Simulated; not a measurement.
# F6K2Na, r2SCAN: a self-consistent calculation at fixed positions

Program: an electronic-structure code (development build), plane waves with its own PAW datasets. The cell is a crystal's, with a point defect. It was generated, and needn't be a real material.

## Input

Lengths are in Å, energies in eV and positions fractional. Keys for the starting density, mixing and convergence are left out.

```yaml
crystal:
  lattice:
    - [-0.011687, 4.146462, 4.138087]
    - [4.16353, -0.024204, 4.150604]
    - [4.14237, 4.13782, -0.003045]
  atoms:
    - { symbol: F, position: [0.738594, 0.239116, 0.23117] }
    - { symbol: F, position: [0.202198, 0.792787, 0.273908] }
    - { symbol: F, position: [0.233014, 0.763316, 0.775347] }
    - { symbol: F, position: [0.779045, 0.244572, 0.77077] }
    - { symbol: F, position: [0.23882, 0.218765, 0.712717] }
    - { symbol: F, position: [0.764664, 0.786701, 0.213058] }
    - { symbol: K, position: [0.221617, 0.211128, 0.295943] }
    - { symbol: K, position: [0.771355, 0.754119, 0.747865] }
    - { symbol: Na, position: [0.488756, 0.527346, 0.511205] }
kpoints:
  mp_grid: { grid: [4, 4, 4], shift: [0.0, 0.0, 0.0] }
magnetization:
  spin_polarized: false
scf:
  occupations: { method: tetrahedron }
  lower_state_search: "off"
hamiltonian:
  pseudopotentials: { kind: paw }
  xc: r2scan
basis:
  ecutwfc: 500
```

## Result

- Free energy: -9428.9467 eV per cell, -1047.6607 eV per atom (its zero depends on the PAW datasets)
- Valence electrons: 69
- k-points at the start of the run: 36
- Spin: not polarised

Electrons near each atom are the smooth valence density's integral over a sphere (radii in Å: F 0.96, K 1.40, Na 1.40). The spheres may overlap, only waves up to 11 Å⁻¹ are summed, and the values aren't ionic charges.

| Atom | Electrons |
|---|---|
| F 1 | 6.48 |
| F 2 | 6.53 |
| F 3 | 6.53 |
| F 4 | 6.50 |
| F 5 | 6.49 |
| F 6 | 6.50 |
| K 7 | 7.84 |
| K 8 | 7.81 |
| Na 9 | 8.56 |

Long-wave Fourier components of the smooth valence density, as its integral over the cell times exp(-iG·r), in electrons:

| h k l | d, Å | Re | Im |
|---|---|---|---|
| 0 1 0 | 4.818 | -0.09 | 1.30 |
| 1 0 0 | 4.798 | -1.18 | -0.36 |
| 0 0 1 | 4.785 | -8.06 | 0.76 |
| 1 1 1 | 4.780 | -2.26 | 2.04 |
| 0 1 1 | 4.159 | 6.04 | -1.61 |
| 1 0 1 | 4.154 | 7.07 | 6.03 |
| 1 1 0 | 4.146 | 8.15 | -1.73 |
| 1 -1 0 | 2.951 | 6.55 | -2.02 |
| 0 1 -1 | 2.940 | 5.76 | 4.17 |
| 1 2 1 | 2.939 | 6.32 | -6.92 |
| 1 0 -1 | 2.933 | 5.16 | 5.93 |
| 2 1 1 | 2.929 | 6.55 | 0.54 |
| 1 1 2 | 2.928 | 5.23 | 4.50 |
| 0 2 1 | 2.515 | -2.68 | 2.23 |

This state isn't known to be the ground state.
